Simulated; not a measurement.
# I4Cu2Hg, a composed functional: a self-consistent calculation at fixed positions

Program: an electronic-structure code (development build), plane waves with its own PAW datasets. The cell is a slab in vacuum. It was generated, and needn't be a real material.

## Input

Lengths are in Å, energies in eV and positions fractional. Keys for the starting density, mixing and convergence are left out.

```yaml
crystal:
  lattice:
    - [6.214752, 0.0, 0.0]
    - [3.248316, 6.981987, 0.0]
    - [0.0, 0.0, 17.904414]
  atoms:
    - { symbol: I, position: [0.332594, 0.904627, 0.148555] }
    - { symbol: I, position: [0.044663, 0.513653, 0.203285] }
    - { symbol: I, position: [0.738197, 0.092616, 0.306243] }
    - { symbol: I, position: [0.560144, 0.358646, 0.072079] }
    - { symbol: Cu, position: [0.156934, 0.803163, 0.258332] }
    - { symbol: Cu, position: [0.706946, 0.639553, 0.098902] }
    - { symbol: Hg, position: [0.997019, 0.026347, 0.030256] }
kpoints:
  mp_grid: { grid: [3, 3, 1], shift: [0.5, 0.0, 0.0] }
magnetization:
  spin_polarized: false
scf:
  occupations: { method: gaussian, width: 0.1408 }
  lower_state_search: "off"
hamiltonian:
  pseudopotentials: { kind: paw }
  xc: { exchange: r2scan, correlation: pbesol }
basis:
  ecutwfc: 500
```

## Result

- Free energy: -57263.1131 eV per cell, -8180.4447 eV per atom (its zero depends on the PAW datasets)
- Energy extrapolated to zero smearing: -57263.0825 eV per cell
- Valence electrons: 126
- k-points at the start of the run: 5
- Spin: not polarised

Electrons near each atom are the smooth valence density's integral over a sphere (radii in Å: I 1.40, Cu 1.40, Hg 1.40). The spheres may overlap, only waves up to 11 Å⁻¹ are summed, and the values aren't ionic charges.

| Atom | Electrons |
|---|---|
| I 1 | 15.13 |
| I 2 | 15.06 |
| I 3 | 15.02 |
| I 4 | 15.03 |
| Cu 5 | 18.13 |
| Cu 6 | 18.22 |
| Hg 7 | 18.46 |

Long-wave Fourier components of the smooth valence density, as the integral over the cell of the density times exp(-iG·r), in electrons:

| h k l | d, Å | Re | Im |
|---|---|---|---|
| 0 0 1 | 17.904 | 57.5 | -85.9 |
| 0 0 2 | 8.952 | -15.1 | -48.5 |
| 0 1 0 | 6.982 | 12.8 | 17.1 |
| 0 1 1 | 6.505 | 16.9 | -0.76 |
| 0 1 -1 | 6.505 | -21.4 | 10.9 |
| 0 0 3 | 5.968 | 3.07 | -11.6 |
| 1 1 0 | 5.720 | 31.3 | -1.83 |
| 1 0 0 | 5.635 | 14.4 | 6.05 |
| 0 1 2 | 5.505 | 14.8 | -2.38 |
| 0 1 -2 | 5.505 | -14.6 | -35.1 |
| 1 1 1 | 5.449 | 17.2 | -33.4 |
| 1 1 -1 | 5.449 | 9.48 | -4.95 |
| 1 0 1 | 5.375 | -1.85 | -4.93 |
| 1 0 -1 | 5.375 | 3.04 | 16.6 |

This state isn't known to be the ground state.
